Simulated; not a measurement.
# ReO6YHfSr, RPBE: a self-consistent calculation at fixed positions

Program: an electronic-structure code (development build), plane waves with its own PAW datasets. The cell is a crystal's, with a point defect. It was generated, and needn't be a real material.

## Input

Lengths are in Å, energies in eV and positions fractional. Keys for the starting density, mixing and convergence are left out.

```yaml
crystal:
  lattice:
    - [0.03001, 4.001681, 4.015356]
    - [3.919856, 0.04947, 3.995896]
    - [3.986906, 4.049271, -0.01758]
  atoms:
    - { symbol: Re, position: [0.9981, 0.995355, 0.001895] }
    - { symbol: O, position: [0.74262, 0.25062, 0.255919] }
    - { symbol: O, position: [0.255099, 0.749471, 0.248153] }
    - { symbol: O, position: [0.239288, 0.761153, 0.752441] }
    - { symbol: O, position: [0.753868, 0.241311, 0.752095] }
    - { symbol: O, position: [0.253174, 0.24903, 0.745052] }
    - { symbol: O, position: [0.749596, 0.751092, 0.252946] }
    - { symbol: "Y", position: [0.494457, 0.490631, 0.507359] }
    - { symbol: Hf, position: [0.24581, 0.246136, 0.250795] }
    - { symbol: Sr, position: [0.746536, 0.751224, 0.751594] }
kpoints:
  mp_grid: { grid: [4, 4, 4], shift: [0.0, 0.0, 0.0] }
magnetization:
  spin_polarized: false
scf:
  occupations: { method: fermi_dirac }
  lower_state_search: "off"
hamiltonian:
  pseudopotentials: { kind: paw }
  xc: rpbe
basis:
  ecutwfc: 420
```

## Result

- Free energy: -37438.9002 eV per cell, -3743.8900 eV per atom (its zero depends on the PAW datasets)
- Energy extrapolated to zero smearing: -37438.7949 eV per cell
- Valence electrons: 98
- k-points at the start of the run: 36
- Spin: not polarised

Electrons near each atom are the smooth valence density's integral over a sphere (radii in Å: Re 1.40, O 0.95, Y 1.40, Hf 1.40, Sr 1.40). The spheres may overlap, only waves up to 11 Å⁻¹ are summed, and the values aren't ionic charges.

| Atom | Electrons |
|---|---|
| Re 1 | 14.42 |
| O 2 | 5.79 |
| O 3 | 5.76 |
| O 4 | 5.80 |
| O 5 | 5.77 |
| O 6 | 5.78 |
| O 7 | 5.74 |
| Y 8 | 10.40 |
| Hf 9 | 23.48 |
| Sr 10 | 8.04 |

Long-wave Fourier components of the smooth valence density, as its integral over the cell times exp(-iG·r), in electrons:

| h k l | d, Å | Re | Im |
|---|---|---|---|
| 0 0 1 | 4.652 | 3.13 | -14.2 |
| 1 1 1 | 4.624 | 2.62 | 14.3 |
| 1 0 0 | 4.577 | 3.76 | -14.5 |
| 0 1 0 | 4.547 | 4.67 | -14.5 |
| 1 1 0 | 4.014 | 1.53 | 0.28 |
| 1 0 1 | 4.000 | 1.54 | 0.00 |
| 0 1 1 | 3.937 | 1.54 | 0.98 |
| 1 1 2 | 2.841 | 25.1 | 1.10 |
| 2 1 1 | 2.834 | 24.9 | 2.83 |
| 0 1 -1 | 2.833 | 24.9 | 1.06 |
| 1 0 -1 | 2.824 | 24.9 | 0.43 |
| 1 2 1 | 2.798 | 24.6 | 2.76 |
| 1 -1 0 | 2.772 | 24.4 | -0.48 |
| 1 0 2 | 2.427 | 1.29 | 11.5 |

This state isn't known to be the ground state.
